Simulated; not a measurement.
# Pd2Si2Y, r2SCAN0: a self-consistent calculation at fixed positions

Program: an electronic-structure code (development build), plane waves with its own PAW datasets. The cell is a known structure type with other elements put in, at an estimated volume. It was generated, and needn't be a real material.

## Input

Lengths are in Å, energies in eV and positions fractional. Keys for the starting density, mixing and convergence are left out.

```yaml
crystal:
  lattice:
    - [0.0, 4.123093, 0.0]
    - [4.123093, 0.0, 0.0]
    - [2.061546, 2.061546, -4.82607]
  atoms:
    - { symbol: Pd, position: [0.75, 0.25, 0.5] }
    - { symbol: Pd, position: [0.25, 0.75, 0.5] }
    - { symbol: Si, position: [0.375, 0.375, 0.25] }
    - { symbol: Si, position: [0.625, 0.625, 0.75] }
    - { symbol: "Y", position: [0.0, 0.0, 0.0] }
kpoints:
  mp_grid: { grid: [3, 3, 3], shift: [0, 0, 0] }
magnetization:
  spin_polarized: false
scf:
  occupations: { method: fermi_dirac }
hamiltonian:
  pseudopotentials: { kind: paw }
  xc: r2scan0
basis:
  ecutwfc: 500
```

## Result

The hybrid ran on the mesh above. Its free energy and density were then corrected to a 5×5×4 mesh, by adding the change that an r2SCAN run showed between the two meshes.

- Free energy: -19111.4613 eV per cell, -3822.2923 eV per atom (its zero depends on the PAW datasets)
- Valence electrons: 55
- k-points at the start of the run: 6
- Spin: not polarised

Electrons near each atom are the smooth valence density's integral over a sphere (radii in Å: Pd 1.40, Si 1.40, Y 1.40). The spheres may overlap, only waves up to 11 Å⁻¹ are summed, and the values aren't ionic charges.

| Atom | Electrons |
|---|---|
| Pd 1 | 17.79 |
| Pd 2 | 17.79 |
| Si 3 | 3.83 |
| Si 4 | 3.83 |
| Y 5 | 8.78 |

Long-wave Fourier components of the smooth valence density, as its integral over the cell times exp(-iG·r), in electrons:

| h k l | d, Å | Re | Im |
|---|---|---|---|
| 0 0 1 | 4.826 | -22.3 | 0.00 |
| 0 1 0 | 3.792 | 4.00 | 0.00 |
| 0 1 1 | 3.792 | 4.00 | 0.00 |
| 1 0 0 | 3.792 | 4.00 | 0.00 |
| 1 0 1 | 3.792 | 4.00 | 0.00 |
| 1 1 1 | 2.916 | -16.0 | 0.00 |
| 1 -1 0 | 2.916 | -16.0 | 0.00 |
| 0 1 2 | 2.537 | 4.93 | 0.00 |
| 0 1 -1 | 2.537 | 4.94 | 0.00 |
| 1 0 2 | 2.537 | 4.93 | 0.00 |
| 1 0 -1 | 2.537 | 4.94 | 0.00 |
| 1 1 0 | 2.495 | 23.8 | 0.00 |
| 1 1 2 | 2.495 | 23.8 | 0.00 |
| 1 -1 1 | 2.495 | 23.8 | 0.00 |

This state isn't known to be the ground state.
